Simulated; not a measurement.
# Ba2Co2S4, r2SCAN +U: a self-consistent calculation at fixed positions

Program: an electronic-structure code (development build), plane waves with its own PAW datasets. The cell matches entry 2020225 of the Crystallography Open Database, at 1.043 times its volume per atom.

## Input

Lengths are in Å, energies in eV and positions fractional. Keys for the starting density, mixing and convergence are left out.

```yaml
crystal:
  lattice:
    - [4.6344848, 0.0, 0.0]
    - [0.0, 9.06310518, 0.0]
    - [-4.59935602, 0.0, 4.63804433]
  atoms:
    - { symbol: Ba, position: [0.0, 0.1976, 0.25] }
    - { symbol: Ba, position: [0.0, 0.8024, 0.75] }
    - { symbol: Co, position: [0.0, 0.5938, 0.25], spin: 3.0 }
    - { symbol: Co, position: [0.0, 0.4062, 0.75], spin: -3.0 }
    - { symbol: S, position: [0.0, 0.849, 0.25] }
    - { symbol: S, position: [0.0, 0.151, 0.75] }
    - { symbol: S, position: [0.5, 0.5, 0.25] }
    - { symbol: S, position: [0.5, 0.5, 0.75] }
kpoints:
  mp_grid: { grid: [6, 2, 4], shift: [0.5, 0.0, 0.5] }
magnetization:
  spin_polarized: true
scf:
  occupations: { method: fermi_dirac, width: 0.1021 }
hamiltonian:
  pseudopotentials: { kind: paw }
  xc: r2scan
  hubbard:
    projectors: all-electron-ortho-atomic
    sites: [{ species: Co, l: d, u_eff: 3.75 }]
basis:
  ecutwfc: 500
```

## Result

- Free energy: -25824.5958 eV per cell, -3228.0745 eV per atom (its zero depends on the PAW datasets)
- Energy extrapolated to zero smearing: -25824.5952 eV per cell
- Valence electrons: 78
- k-points at the start of the run: 24
- Spin: collinear
- Total spin moment of the cell: about 0.0 μB

Electrons near each atom are the smooth valence density's integral over a sphere (radii in Å: Ba 1.40, Co 1.39, S 1.32). The spheres may overlap, only waves up to 11 Å⁻¹ are summed, and the values aren't ionic charges. The spin moments are the program's own, from other spheres that don't overlap.

| Atom | Electrons | Spin moment, μB |
|---|---|---|
| Ba 1 | 7.31 | 0.01 |
| Ba 2 | 7.31 | -0.01 |
| Co 3 | 16.24 | 2.58 |
| Co 4 | 16.24 | -2.58 |
| S 5 | 5.39 | 0.03 |
| S 6 | 5.39 | -0.03 |
| S 7 | 5.49 | 0.00 |
| S 8 | 5.49 | 0.00 |

Long-wave Fourier components of the smooth valence density, as the integral over the cell of the density times exp(-iG·r), in electrons:

| h k l | d, Å | Re | Im |
|---|---|---|---|
| 0 1 0 | 9.063 | -26.0 | 0.00 |
| 0 2 0 | 4.532 | 7.60 | 0.00 |
| 0 1 1 | 4.129 | 12.2 | 0.00 |
| 0 1 -1 | 4.129 | -12.2 | 0.00 |
| 1 1 -1 | 4.126 | -12.2 | 0.00 |
| 1 -1 -1 | 4.126 | 12.2 | 0.00 |
| 1 0 0 | 3.291 | 33.9 | 0.00 |
| 1 0 -2 | 3.266 | -33.7 | 0.00 |
| 0 2 1 | 3.241 | -22.8 | 0.00 |
| 0 2 -1 | 3.241 | 22.8 | 0.00 |
| 1 2 -1 | 3.240 | 22.8 | 0.00 |
| 1 -2 -1 | 3.240 | -22.8 | 0.00 |
| 1 1 0 | 3.093 | -9.65 | -0.02 |
| 1 -1 0 | 3.093 | -9.65 | 0.02 |

This state isn't known to be the ground state.
